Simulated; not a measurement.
# CrO2H, PBE: a self-consistent calculation at fixed positions

Program: an electronic-structure code (development build), plane waves with its own PAW datasets. The cell is strained, with displaced atoms. It was generated, and needn't be a real material.

## Input

Lengths are in Å, energies in eV and positions fractional. Keys for the starting density, mixing and convergence are left out.

```yaml
crystal:
  lattice:
    - [3.058867, -0.034843, 0.005353]
    - [-1.559608, 2.700739, -0.023442]
    - [-1.531483, 0.875986, 4.469568]
  atoms:
    - { symbol: Cr, position: [0.968495, 0.983668, 0.994601] }
    - { symbol: O, position: [0.59431, 0.369842, 0.81518] }
    - { symbol: O, position: [0.436718, 0.574722, 0.269601] }
    - { symbol: H, position: [0.495229, 0.514688, 0.457983] }
kpoints:
  mp_grid: { grid: [7, 7, 4], shift: [0.5, 0.0, 0.5] }
magnetization:
  spin_polarized: false
scf:
  occupations: { method: fermi_dirac }
  lower_state_search: "off"
hamiltonian:
  pseudopotentials: { kind: paw }
  xc: pbe
basis:
  ecutwfc: 420
```

## Result

- Free energy: -4527.6499 eV per cell, -1131.9125 eV per atom (its zero depends on the PAW datasets)
- Energy extrapolated to zero smearing: -4527.5647 eV per cell
- Valence electrons: 27
- k-points at the start of the run: 98
- Spin: not polarised

Electrons near each atom are the smooth valence density's integral over a sphere (radii in Å: Cr 1.40, O 0.95, H 0.66). The spheres may overlap, only waves up to 11 Å⁻¹ are summed, and the values aren't ionic charges.

| Atom | Electrons |
|---|---|
| Cr 1 | 13.83 |
| O 2 | 5.72 |
| O 3 | 5.97 |
| H 4 | 1.46 |

Long-wave Fourier components of the smooth valence density, as the integral over the cell of the density times exp(-iG·r), in electrons:

| h k l | d, Å | Re | Im |
|---|---|---|---|
| 0 0 1 | 4.479 | 12.0 | -0.24 |
| 0 1 0 | 2.639 | 1.56 | -0.22 |
| 1 -1 -1 | 2.626 | 1.18 | 0.63 |
| 1 0 0 | 2.580 | 0.72 | 2.33 |
| 1 -1 0 | 2.501 | 11.7 | -0.01 |
| 0 1 1 | 2.478 | 12.1 | 0.87 |
| 1 0 -1 | 2.454 | 11.0 | 1.62 |
| 0 0 2 | 2.239 | 1.90 | 4.15 |
| 0 1 -1 | 2.112 | 3.20 | -1.69 |
| 1 -1 -2 | 2.086 | 3.20 | -1.11 |
| 1 0 1 | 2.067 | 3.51 | 3.12 |
| 1 -1 1 | 1.909 | 10.6 | -2.15 |
| 1 0 -2 | 1.885 | 10.8 | 3.30 |
| 0 1 2 | 1.884 | 10.7 | -0.97 |

This state isn't known to be the ground state. Spin polarisation was switched off, and a magnetic state may lie much lower.
